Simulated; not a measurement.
# CrF6K2Na, PBE +U: a self-consistent calculation at fixed positions

Program: an electronic-structure code (development build), plane waves with its own PAW datasets. The cell is strained, with displaced atoms. It was generated, and needn't be a real material.

## Input

Lengths are in Å, energies in eV and positions fractional. Keys for the starting density, mixing and convergence are left out.

```yaml
crystal:
  lattice:
    - [0.004818, 4.35201, 4.254052]
    - [4.086223, 0.097634, 4.161236]
    - [4.137439, 4.310409, 0.046419]
  atoms:
    - { symbol: Cr, position: [0.98359, 0.993192, 0.006155] }
    - { symbol: F, position: [0.779429, 0.214426, 0.252387] }
    - { symbol: F, position: [0.218369, 0.806314, 0.236439] }
    - { symbol: F, position: [0.244903, 0.775933, 0.747106] }
    - { symbol: F, position: [0.789123, 0.223379, 0.761376] }
    - { symbol: F, position: [0.220158, 0.231364, 0.78745] }
    - { symbol: F, position: [0.767677, 0.763095, 0.249136] }
    - { symbol: K, position: [0.25631, 0.257144, 0.251786] }
    - { symbol: K, position: [0.730893, 0.765452, 0.751162] }
    - { symbol: Na, position: [0.462109, 0.508834, 0.519593] }
kpoints:
  mp_grid: { grid: [4, 4, 4], shift: [0.0, 0.5, 0.0] }
magnetization:
  spin_polarized: true
scf:
  occupations: { method: fermi_dirac }
hamiltonian:
  pseudopotentials: { kind: paw }
  xc: pbe
  hubbard:
    projectors: all-electron-ortho-atomic
    sites:
      - { species: Cr, l: d, u_eff: 2.81 }
      - { species: F, l: p, u_eff: 0.0 }
    v: [{ species: [Cr, F], l: [d, p], v: 0.26, r_cut: 2.241 }]
basis:
  ecutwfc: 420
```

## Result

- Free energy: -12799.9291 eV per cell, -1279.9929 eV per atom (its zero depends on the PAW datasets)
- Energy extrapolated to zero smearing: -12799.9291 eV per cell
- Valence electrons: 83
- k-points at the start of the run: 32
- Spin: collinear
- Total spin moment of the cell: about 3.0 μB

Electrons near each atom are the smooth valence density's integral over a sphere (radii in Å: Cr 1.40, F 0.96, K 1.40, Na 1.40). The spheres may overlap, only waves up to 11 Å⁻¹ are summed, and the values aren't ionic charges. The spin moments are the program's own, from other spheres that don't overlap.

| Atom | Electrons | Spin moment, μB |
|---|---|---|
| Cr 1 | 14.08 | 2.34 |
| F 2 | 6.72 | 0.01 |
| F 3 | 6.71 | 0.00 |
| F 4 | 6.73 | 0.01 |
| F 5 | 6.73 | 0.02 |
| F 6 | 6.72 | 0.00 |
| F 7 | 6.74 | 0.02 |
| K 8 | 7.81 | 0.00 |
| K 9 | 7.81 | 0.00 |
| Na 10 | 8.56 | 0.00 |

Long-wave Fourier components of the smooth valence density, as its integral over the cell times exp(-iG·r), in electrons:

| h k l | d, Å | Re | Im |
|---|---|---|---|
| 1 1 1 | 4.893 | 7.50 | 0.47 |
| 1 0 0 | 4.887 | 9.00 | -0.85 |
| 0 0 1 | 4.826 | 6.05 | 0.33 |
| 0 1 0 | 4.746 | 11.1 | 0.67 |
| 1 0 1 | 4.280 | 18.5 | -0.55 |
| 1 1 0 | 4.183 | 18.1 | 0.59 |
| 0 1 1 | 4.109 | 17.8 | -2.94 |
| 2 1 1 | 3.042 | 15.3 | 4.25 |
| 1 1 2 | 2.985 | 14.8 | -0.59 |
| 1 0 -1 | 2.948 | 14.6 | 3.04 |
| 1 -1 0 | 2.944 | 16.1 | 4.25 |
| 0 1 -1 | 2.943 | 15.4 | 0.50 |
| 1 2 1 | 2.914 | 14.6 | -1.26 |
| 2 1 2 | 2.597 | -1.48 | 0.65 |

This state isn't known to be the ground state.
